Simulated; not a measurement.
# CrF2, PBE with spin-orbit coupling: a self-consistent calculation at fixed positions

Program: an electronic-structure code (development build), plane waves with its own PAW datasets. The cell is a known structure type with other elements put in, at an estimated volume. It was generated, and needn't be a real material.

## Input

Lengths are in Å, energies in eV and positions fractional. Keys for the starting density, mixing and convergence are left out.

```yaml
crystal:
  lattice:
    - [0.0, 2.554348, 2.554348]
    - [2.554348, 0.0, 2.554348]
    - [2.554348, 2.554348, 0.0]
  atoms:
    - { symbol: Cr, position: [0.0, 0.0, 0.0], spin: 3, spin_axis: [0.0, 0.70711, 0.70711] }
    - { symbol: F, position: [0.25, 0.25, 0.25] }
    - { symbol: F, position: [0.75, 0.75, 0.75] }
kpoints:
  mp_grid: { grid: [6, 6, 6], shift: [0.0, 0.0, 0.0] }
magnetization:
  noncollinear: true
  spin_orbit: true
scf:
  occupations: { method: fermi_dirac, width: 0.0286 }
hamiltonian:
  pseudopotentials: { kind: paw_fr }
  xc: pbe
basis:
  ecutwfc: 420
```

## Result

- Free energy: -4994.9577 eV per cell, -1664.9859 eV per atom (its zero depends on the PAW datasets)
- Energy extrapolated to zero smearing: -4994.9524 eV per cell
- Valence electrons: 28
- k-points at the start of the run: 46
- Spin: spinor wavefunctions
- Total spin moment of the cell: about (0.0, 2.8, 2.8) μB

Electrons near each atom are the smooth valence density's integral over a sphere (radii in Å: Cr 1.40, F 0.96). The spheres may overlap, only waves up to 11 Å⁻¹ are summed, and the values aren't ionic charges. The spin moments are the program's own, under a smooth weight round each atom that overlaps its neighbours', so an atom can show some of a neighbour's spin and they needn't add up to the total.

| Atom | Electrons | Spin moment (x, y, z), μB |
|---|---|---|
| Cr 1 | 13.01 | 0.00, 2.42, 2.42 |
| F 2 | 6.73 | 0.00, 0.23, 0.23 |
| F 3 | 6.73 | 0.00, 0.23, 0.23 |

Long-wave Fourier components of the smooth valence density, as its integral over the cell times exp(-iG·r), in electrons:

| h k l | d, Å | Re | Im |
|---|---|---|---|
| 0 0 1 | 2.950 | 9.29 | 0.00 |
| 0 1 0 | 2.950 | 9.29 | 0.00 |
| 1 0 0 | 2.950 | 9.29 | 0.00 |
| 1 1 1 | 2.950 | 9.29 | 0.00 |
| 0 1 1 | 2.554 | -1.53 | 0.00 |
| 1 0 1 | 2.554 | -1.53 | 0.00 |
| 1 1 0 | 2.554 | -1.53 | 0.00 |
| 0 1 -1 | 1.806 | 13.1 | 0.00 |
| 1 0 -1 | 1.806 | 13.1 | 0.00 |
| 1 1 2 | 1.806 | 13.1 | 0.00 |
| 1 2 1 | 1.806 | 13.1 | 0.00 |
| 1 -1 0 | 1.806 | 13.1 | 0.00 |
| 2 1 1 | 1.806 | 13.1 | 0.00 |
| 0 1 2 | 1.540 | 4.80 | 0.00 |

This state isn't known to be the ground state.
